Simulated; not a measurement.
# C2H4Cl2F2, CAM-B3LYP: a self-consistent calculation at fixed positions

Program: an electronic-structure code (development build), plane waves with its own PAW datasets. The cell is strained, with displaced atoms. It was generated, and needn't be a real material.

## Input

Lengths are in Å, energies in eV and positions fractional. Keys for the starting density, mixing and convergence are left out.

```yaml
crystal:
  lattice:
    - [6.537536, -0.218727, 0.090461]
    - [-0.134053, 4.282971, 0.164788]
    - [-1.451448, 0.240178, 4.908895]
  atoms:
    - { symbol: C, position: [0.194942, 0.835251, 0.326482] }
    - { symbol: C, position: [0.808029, 0.35368, 0.652244] }
    - { symbol: H, position: [0.15624, 0.60796, 0.292873] }
    - { symbol: H, position: [0.859576, 0.135276, 0.688052] }
    - { symbol: H, position: [0.268636, 0.871438, 0.580433] }
    - { symbol: H, position: [0.745474, 0.380188, 0.425802] }
    - { symbol: Cl, position: [0.368529, 0.995263, 0.147786] }
    - { symbol: Cl, position: [0.63581, 0.499177, 0.825662] }
    - { symbol: F, position: [0.020419, 0.017836, 0.289629] }
    - { symbol: F, position: [0.999412, 0.565083, 0.750877] }
kpoints:
  mp_grid: { grid: [2, 3, 2], shift: [0, 0, 0] }
magnetization:
  spin_polarized: false
scf:
  occupations: { method: fermi_dirac }
hamiltonian:
  pseudopotentials: { kind: paw }
  xc: cam_b3lyp
basis:
  ecutwfc: 420
```

## Result

The hybrid ran on the mesh above. Its free energy and density were then corrected to a 3×4×4 mesh, by adding the change that a BLYP run showed between the two meshes.

- Free energy: -4356.7182 eV per cell, -435.6718 eV per atom (its zero depends on the PAW datasets)
- Valence electrons: 40
- k-points at the start of the run: 8
- Spin: not polarised

Electrons near each atom are the smooth valence density's integral over a sphere (radii in Å: C 1.06, H 0.66, Cl 1.28, F 0.96). The spheres may overlap, only waves up to 11 Å⁻¹ are summed, and the values aren't ionic charges.

| Atom | Electrons |
|---|---|
| C 1 | 4.68 |
| C 2 | 4.44 |
| H 3 | 0.99 |
| H 4 | 1.00 |
| H 5 | 0.69 |
| H 6 | 0.84 |
| Cl 7 | 6.41 |
| Cl 8 | 6.32 |
| F 9 | 6.84 |
| F 10 | 6.74 |

Long-wave Fourier components of the smooth valence density, as its integral over the cell times exp(-iG·r), in electrons:

| h k l | d, Å | Re | Im |
|---|---|---|---|
| 1 0 0 | 6.291 | 8.56 | -0.82 |
| 0 0 1 | 4.917 | -1.09 | 0.48 |
| 1 0 -1 | 4.501 | 6.07 | -0.69 |
| 0 1 0 | 4.266 | 0.05 | 2.05 |
| 1 -1 0 | 3.600 | -5.70 | -11.4 |
| 1 1 0 | 3.466 | 5.81 | -8.08 |
| 1 0 1 | 3.453 | -15.5 | -0.44 |
| 0 1 1 | 3.355 | 0.55 | -18.0 |
| 1 -1 -1 | 3.265 | 0.23 | 4.97 |
| 2 0 0 | 3.146 | 4.87 | -1.07 |
| 0 1 -1 | 3.105 | -1.57 | 17.6 |
| 2 0 -1 | 3.045 | 0.27 | 0.10 |
| 1 1 -1 | 2.952 | -2.92 | 6.10 |
| 1 1 1 | 2.728 | -5.53 | -6.81 |

This state isn't known to be the ground state.
